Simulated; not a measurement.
# Ca2Cl2F2, r2SCAN: a self-consistent calculation at fixed positions

Program: an electronic-structure code (development build), plane waves with its own PAW datasets. The cell is strained, with displaced atoms. It was generated, and needn't be a real material.

## Input

Lengths are in Å, energies in eV and positions fractional. Keys for the starting density, mixing and convergence are left out.

```yaml
crystal:
  lattice:
    - [3.923446, 0.021218, -0.003673]
    - [0.021218, 3.935273, -0.013851]
    - [-0.006431, -0.024251, 6.878798]
  atoms:
    - { symbol: Ca, position: [0.322229, 0.175311, 0.153966] }
    - { symbol: Ca, position: [0.816745, 0.747998, 0.79539] }
    - { symbol: Cl, position: [0.254196, 0.243513, 0.638827] }
    - { symbol: Cl, position: [0.784634, 0.779871, 0.346472] }
    - { symbol: F, position: [0.786261, 0.30062, 0.982414] }
    - { symbol: F, position: [0.188615, 0.766789, 0.014581] }
kpoints:
  mp_grid: { grid: [5, 5, 3], shift: [0.0, 0.0, 0.0] }
magnetization:
  spin_polarized: false
scf:
  occupations: { method: fermi_dirac }
  lower_state_search: "off"
hamiltonian:
  pseudopotentials: { kind: paw }
  xc: r2scan
total_charge: -1
basis:
  ecutwfc: 500
```

## Result

- Free energy: -7433.0215 eV per cell, -1238.8369 eV per atom (its zero depends on the PAW datasets)
- Energy extrapolated to zero smearing: -7432.9641 eV per cell
- Valence electrons: 49
- k-points at the start of the run: 38
- Spin: not polarised

Electrons near each atom are the smooth valence density's integral over a sphere (radii in Å: Ca 1.40, Cl 1.28, F 0.96). The spheres may overlap, only waves up to 11 Å⁻¹ are summed, and the values aren't ionic charges.

| Atom | Electrons |
|---|---|
| Ca 1 | 8.86 |
| Ca 2 | 8.73 |
| Cl 3 | 6.33 |
| Cl 4 | 6.33 |
| F 5 | 6.80 |
| F 6 | 6.85 |

Long-wave Fourier components of the smooth valence density, as its integral over the cell times exp(-iG·r), in electrons:

| h k l | d, Å | Re | Im |
|---|---|---|---|
| 0 0 1 | 6.879 | 13.2 | 0.96 |
| 0 1 0 | 3.935 | 2.85 | 1.00 |
| 1 0 0 | 3.923 | 4.41 | 0.28 |
| 0 0 2 | 3.439 | 1.77 | -2.46 |
| 0 1 -1 | 3.426 | 2.68 | 2.42 |
| 1 0 -1 | 3.411 | 6.81 | -4.76 |
| 0 1 1 | 3.405 | -3.03 | -3.99 |
| 1 0 1 | 3.405 | -2.38 | 2.91 |
| 1 1 0 | 2.793 | -6.64 | 1.94 |
| 1 -1 0 | 2.764 | 4.20 | -9.69 |
| 0 1 -2 | 2.599 | 8.22 | -0.63 |
| 1 1 -1 | 2.594 | 8.89 | -1.08 |
| 1 0 -2 | 2.589 | 15.7 | -6.11 |
| 1 0 2 | 2.584 | -12.0 | 1.16 |

This state isn't known to be the ground state.
